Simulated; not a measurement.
# Ag2O4Cu2, r2SCAN +U: a self-consistent calculation at fixed positions

Program: an electronic-structure code (development build), plane waves with its own PAW datasets. The cell matches entry 3000420 of the Crystallography Open Database, at 1.024 times its volume per atom.

## Input

Lengths are in Å, energies in eV and positions fractional. Keys for the starting density, mixing and convergence are left out.

```yaml
crystal:
  lattice:
    - [1.53179817, 0.88438146, 6.2466176]
    - [-3.06359634, 1.76876293, 12.4932352]
    - [0.0, -1.76877301, 6.2466176]
  atoms:
    - { symbol: Ag, position: [0.0, 0.0, 0.0] }
    - { symbol: Ag, position: [0.0, 0.5, 0.0] }
    - { symbol: O, position: [0.1112, 0.0556, 0.1112] }
    - { symbol: O, position: [0.1112, 0.5556, 0.1112] }
    - { symbol: O, position: [0.8888, 0.4444, 0.8888] }
    - { symbol: O, position: [0.8888, 0.9444, 0.8888] }
    - { symbol: Cu, position: [0.5, 0.25, 0.5] }
    - { symbol: Cu, position: [0.5, 0.75, 0.5] }
kpoints:
  mp_grid: { grid: [7, 4, 7], shift: [0.0, 0.0, 0.0] }
magnetization:
  spin_polarized: true
scf:
  occupations: { method: fermi_dirac }
hamiltonian:
  pseudopotentials: { kind: paw }
  xc: r2scan
  hubbard:
    projectors: all-electron-ortho-atomic
    sites: [{ species: Cu, l: d, u_eff: 2.22 }]
basis:
  ecutwfc: 500
```

## Result

- Free energy: -30736.8777 eV per cell, -3842.1097 eV per atom (its zero depends on the PAW datasets)
- Energy extrapolated to zero smearing: -30736.8589 eV per cell
- Valence electrons: 100
- k-points at the start of the run: 60
- Spin: collinear
- Total spin moment of the cell: about 3.8 μB

Electrons near each atom are the smooth valence density's integral over a sphere (radii in Å: Ag 1.40, O 0.95, Cu 1.40). The spheres may overlap, only waves up to 11 Å⁻¹ are summed, and the values aren't ionic charges. The spin moments are the program's own, from other spheres that don't overlap.

| Atom | Electrons | Spin moment, μB |
|---|---|---|
| Ag 1 | 18.08 | 0.06 |
| Ag 2 | 18.08 | 0.06 |
| O 3 | 5.63 | 0.46 |
| O 4 | 5.63 | 0.46 |
| O 5 | 5.63 | 0.46 |
| O 6 | 5.63 | 0.46 |
| Cu 7 | 18.84 | 0.92 |
| Cu 8 | 18.84 | 0.92 |

Long-wave Fourier components of the smooth valence density, as the integral over the cell of the density times exp(-iG·r), in electrons:

| h k l | d, Å | Re | Im |
|---|---|---|---|
| 1 2 1 | 6.247 | -12.4 | 0.00 |
| 2 4 2 | 3.123 | 46.1 | 0.00 |
| 0 0 1 | 2.627 | 8.00 | 0.00 |
| 1 0 0 | 2.627 | 8.00 | 0.00 |
| 0 2 0 | 2.627 | 8.00 | 0.00 |
| 0 2 1 | 2.553 | 51.3 | 0.00 |
| 1 2 0 | 2.553 | 51.3 | 0.00 |
| 1 0 1 | 2.553 | 51.3 | 0.00 |
| 1 2 2 | 2.309 | 31.7 | 0.00 |
| 2 2 1 | 2.309 | 31.7 | 0.00 |
| 1 4 1 | 2.309 | 31.7 | 0.00 |
| 1 4 2 | 2.166 | -17.8 | 0.00 |
| 2 4 1 | 2.166 | -17.8 | 0.00 |
| 2 2 2 | 2.166 | -17.8 | 0.00 |

This state isn't known to be the ground state.
